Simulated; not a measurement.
# Br4Ge2Se6, PBE: a self-consistent calculation at fixed positions

Program: an electronic-structure code (development build), plane waves with its own PAW datasets. The cell is a known structure type with other elements put in, then strained and with its atoms displaced. It was generated, and needn't be a real material.

## Input

Lengths are in Å, energies in eV and positions fractional. Keys for the starting density, mixing and convergence are left out.

```yaml
crystal:
  lattice:
    - [7.566717, -0.014376, -0.004776]
    - [3.795952, -6.520041, -0.066285]
    - [2.407061, -0.07373, -7.137741]
  atoms:
    - { symbol: Br, position: [0.897599, 0.178498, 0.514432] }
    - { symbol: Br, position: [0.084134, 0.816879, 0.990449] }
    - { symbol: Br, position: [0.275188, 0.484228, 0.495467] }
    - { symbol: Br, position: [0.778321, 0.511141, 0.983486] }
    - { symbol: Ge, position: [0.615956, 0.827363, 0.481356] }
    - { symbol: Ge, position: [0.454207, 0.171015, 0.97751] }
    - { symbol: Se, position: [0.286332, 0.170118, 0.349426] }
    - { symbol: Se, position: [0.470766, 0.833955, 0.853853] }
    - { symbol: Se, position: [0.644407, 0.513798, 0.358536] }
    - { symbol: Se, position: [0.143146, 0.498065, 0.858654] }
    - { symbol: Se, position: [0.966263, 0.821349, 0.393977] }
    - { symbol: Se, position: [0.797247, 0.17, 0.873792] }
kpoints:
  mp_grid: { grid: [3, 3, 3], shift: [0.5, 0.5, 0.0] }
magnetization:
  spin_polarized: false
scf:
  occupations: { method: fermi_dirac }
  lower_state_search: "off"
hamiltonian:
  pseudopotentials: { kind: paw }
  xc: pbe
basis:
  ecutwfc: 420
```

## Result

- Free energy: -52530.2160 eV per cell, -4377.5180 eV per atom (its zero depends on the PAW datasets)
- Energy extrapolated to zero smearing: -52530.0363 eV per cell
- Valence electrons: 152
- k-points at the start of the run: 14
- Spin: not polarised

Electrons near each atom are the smooth valence density's integral over a sphere (radii in Å: Br 1.40, Ge 1.40, Se 1.40). The spheres may overlap, only waves up to 11 Å⁻¹ are summed, and the values aren't ionic charges.

| Atom | Electrons |
|---|---|
| Br 1 | 6.01 |
| Br 2 | 6.01 |
| Br 3 | 6.03 |
| Br 4 | 6.05 |
| Ge 5 | 12.65 |
| Ge 6 | 12.66 |
| Se 7 | 14.80 |
| Se 8 | 14.81 |
| Se 9 | 14.83 |
| Se 10 | 14.84 |
| Se 11 | 14.86 |
| Se 12 | 14.91 |

Long-wave Fourier components of the smooth valence density, as its integral over the cell times exp(-iG·r), in electrons:

| h k l | d, Å | Re | Im |
|---|---|---|---|
| 0 0 1 | 7.135 | -0.98 | 2.74 |
| 0 1 0 | 6.512 | 3.98 | 1.29 |
| 1 0 0 | 6.287 | -10.9 | 5.52 |
| 1 1 0 | 6.273 | -14.5 | 3.93 |
| 1 1 1 | 5.580 | -2.20 | 10.4 |
| 1 0 1 | 5.518 | -3.02 | -7.54 |
| 0 1 1 | 4.857 | 1.06 | -14.3 |
| 0 1 -1 | 4.764 | -0.53 | -16.8 |
| 1 0 -1 | 4.187 | -4.64 | -6.72 |
| 1 1 -1 | 4.153 | 6.92 | 4.85 |
| 1 -1 0 | 3.718 | 0.74 | 0.57 |
| 2 1 1 | 3.715 | -0.31 | -0.36 |
| 1 2 0 | 3.709 | 1.94 | -1.28 |
| 2 1 0 | 3.584 | 42.3 | 60.5 |

This state isn't known to be the ground state.
